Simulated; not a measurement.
# Eu2Lu2Cu2Te6, PBE: a self-consistent calculation at fixed positions

Program: an electronic-structure code (development build), plane waves with its own PAW datasets. The cell is a slab in vacuum. It was generated, and needn't be a real material.

## Input

Lengths are in Å, energies in eV and positions fractional. Keys for the starting density, mixing and convergence are left out.

```yaml
crystal:
  lattice:
    - [4.296437, 0.0, 0.0]
    - [2.148995, 7.156064, 0.0]
    - [0.0, 0.0, 20.006312]
  atoms:
    - { symbol: Eu, position: [0.711987, 0.474847, 0.229249] }
    - { symbol: Eu, position: [0.1833, 0.50343, 0.507737] }
    - { symbol: Lu, position: [0.941206, 0.007469, 0.363405] }
    - { symbol: Lu, position: [0.957451, 0.007237, 0.08776] }
    - { symbol: Cu, position: [0.431416, 0.057887, 0.22554] }
    - { symbol: Cu, position: [0.471187, 0.937816, 0.511965] }
    - { symbol: Te, position: [0.996596, 0.877817, 0.226108] }
    - { symbol: Te, position: [0.855834, 0.243739, 0.497907] }
    - { symbol: Te, position: [0.35726, 0.231046, 0.321597] }
    - { symbol: Te, position: [0.612389, 0.711946, 0.047146] }
    - { symbol: Te, position: [0.646836, 0.681743, 0.38837] }
    - { symbol: Te, position: [0.335127, 0.257262, 0.122401] }
kpoints:
  mp_grid: { grid: [5, 3, 1], shift: [0.5, 0.5, 0.0] }
magnetization:
  spin_polarized: false
scf:
  occupations: { method: fermi_dirac }
  lower_state_search: "off"
hamiltonian:
  pseudopotentials: { kind: paw }
  xc: pbe
basis:
  ecutwfc: 420
```

## Result

- Free energy: -102121.7380 eV per cell, -8510.1448 eV per atom (its zero depends on the PAW datasets)
- Energy extrapolated to zero smearing: -102120.7741 eV per cell
- Valence electrons: 218
- k-points at the start of the run: 8
- Spin: not polarised

Electrons near each atom are the smooth valence density's integral over a sphere (radii in Å: Eu 1.40, Lu 1.40, Cu 1.40, Te 1.40). The spheres may overlap, only waves up to 11 Å⁻¹ are summed, and the values aren't ionic charges.

| Atom | Electrons |
|---|---|
| Eu 1 | 14.66 |
| Eu 2 | 14.82 |
| Lu 3 | 22.88 |
| Lu 4 | 22.80 |
| Cu 5 | 19.00 |
| Cu 6 | 18.02 |
| Te 7 | 14.34 |
| Te 8 | 14.26 |
| Te 9 | 14.45 |
| Te 10 | 14.06 |
| Te 11 | 14.12 |
| Te 12 | 14.29 |

Long-wave Fourier components of the smooth valence density, as its integral over the cell times exp(-iG·r), in electrons:

| h k l | d, Å | Re | Im |
|---|---|---|---|
| 0 0 1 | 20.006 | -31.4 | -120 |
| 0 0 2 | 10.003 | 15.4 | -12.5 |
| 0 1 0 | 7.156 | 52.2 | -9.45 |
| 0 1 1 | 6.738 | -6.81 | -30.3 |
| 0 1 -1 | 6.738 | 15.3 | 43.5 |
| 0 0 3 | 6.669 | -28.2 | -17.6 |
| 0 1 2 | 5.820 | -13.1 | 7.94 |
| 0 1 -2 | 5.820 | -1.12 | 18.5 |
| 0 0 4 | 5.002 | 22.2 | -27.6 |
| 0 1 3 | 4.879 | 13.3 | 2.92 |
| 0 1 -3 | 4.879 | -4.69 | 27.4 |
| 1 1 0 | 4.115 | -4.87 | -6.13 |
| 1 0 0 | 4.115 | -1.68 | 10.7 |
| 0 1 4 | 4.099 | -18.9 | -11.7 |

This state isn't known to be the ground state.
